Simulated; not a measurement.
# Ba3P3Na3, a composed functional: a self-consistent calculation at fixed positions

Program: an electronic-structure code (development build), plane waves with its own PAW datasets. The cell is strained, with displaced atoms. It was generated, and needn't be a real material.

## Input

Lengths are in Å, energies in eV and positions fractional. Keys for the starting density, mixing and convergence are left out.

```yaml
crystal:
  lattice:
    - [4.118466, 7.086806, -0.018656]
    - [-4.121576, 7.088602, 0.01559]
    - [-0.020168, -0.001043, 4.793564]
  atoms:
    - { symbol: Ba, position: [0.574928, 0.410831, 0.494726] }
    - { symbol: Ba, position: [0.416033, 0.011578, 0.49277] }
    - { symbol: Ba, position: [0.006028, 0.598151, 0.491875] }
    - { symbol: P, position: [0.325882, 0.348081, 0.994836] }
    - { symbol: P, position: [0.66492, 0.670832, 0.005279] }
    - { symbol: Na, position: [0.239369, 0.744052, 0.002533] }
    - { symbol: Na, position: [0.763556, 0.005797, 0.00655] }
    - { symbol: Na, position: [0.005132, 0.226281, 0.003103] }
    - { symbol: P, position: [0.999181, 0.999156, 0.495986] }
kpoints:
  mp_grid: { grid: [2, 2, 2], shift: [0, 0, 0] }
magnetization:
  spin_polarized: false
scf:
  occupations: { method: gaussian, width: 0.273 }
hamiltonian:
  pseudopotentials: { kind: paw }
  xc:
    exchange: pbe
    correlation: pbe
    exx: [{ coeff: 0.213, omega: 0.923 }, { coeff: 0.054 }]
basis:
  ecutwfc: 420
```

## Result

The hybrid ran on the mesh above. Its free energy and density were then corrected to a 3×3×4 mesh, by adding the change that a PBE run showed between the two meshes.

- Free energy: -24593.6710 eV per cell, -2732.6301 eV per atom (its zero depends on the PAW datasets)
- Valence electrons: 72
- k-points at the start of the run: 8
- Spin: not polarised

Electrons near each atom are the smooth valence density's integral over a sphere (radii in Å: Ba 1.40, P 1.39, Na 1.40). The spheres may overlap, only waves up to 11 Å⁻¹ are summed, and the values aren't ionic charges.

| Atom | Electrons |
|---|---|
| Ba 1 | 7.34 |
| Ba 2 | 7.33 |
| Ba 3 | 7.35 |
| P 4 | 4.32 |
| P 5 | 4.24 |
| Na 6 | 8.29 |
| Na 7 | 8.28 |
| Na 8 | 8.26 |
| P 9 | 4.27 |

Long-wave Fourier components of the smooth valence density, as the integral over the cell of the density times exp(-iG·r), in electrons:

| h k l | d, Å | Re | Im |
|---|---|---|---|
| 0 1 0 | 7.125 | 3.66 | -0.08 |
| 1 0 0 | 7.122 | 3.70 | -1.05 |
| 1 1 0 | 7.088 | 4.82 | 3.06 |
| 0 0 1 | 4.793 | 8.34 | -1.49 |
| 1 -1 0 | 4.120 | -2.34 | 4.49 |
| 1 2 0 | 4.100 | -5.17 | 1.87 |
| 2 1 0 | 4.098 | -1.95 | -3.30 |
| 1 0 -1 | 3.990 | 6.06 | 0.23 |
| 0 1 1 | 3.990 | 5.55 | -0.18 |
| 1 1 -1 | 3.971 | 6.61 | -0.51 |
| 1 1 1 | 3.970 | 6.75 | -0.49 |
| 0 1 -1 | 3.964 | 5.22 | 0.38 |
| 1 0 1 | 3.963 | 6.69 | -0.09 |
| 0 2 0 | 3.563 | 1.42 | -3.62 |

This state isn't known to be the ground state.
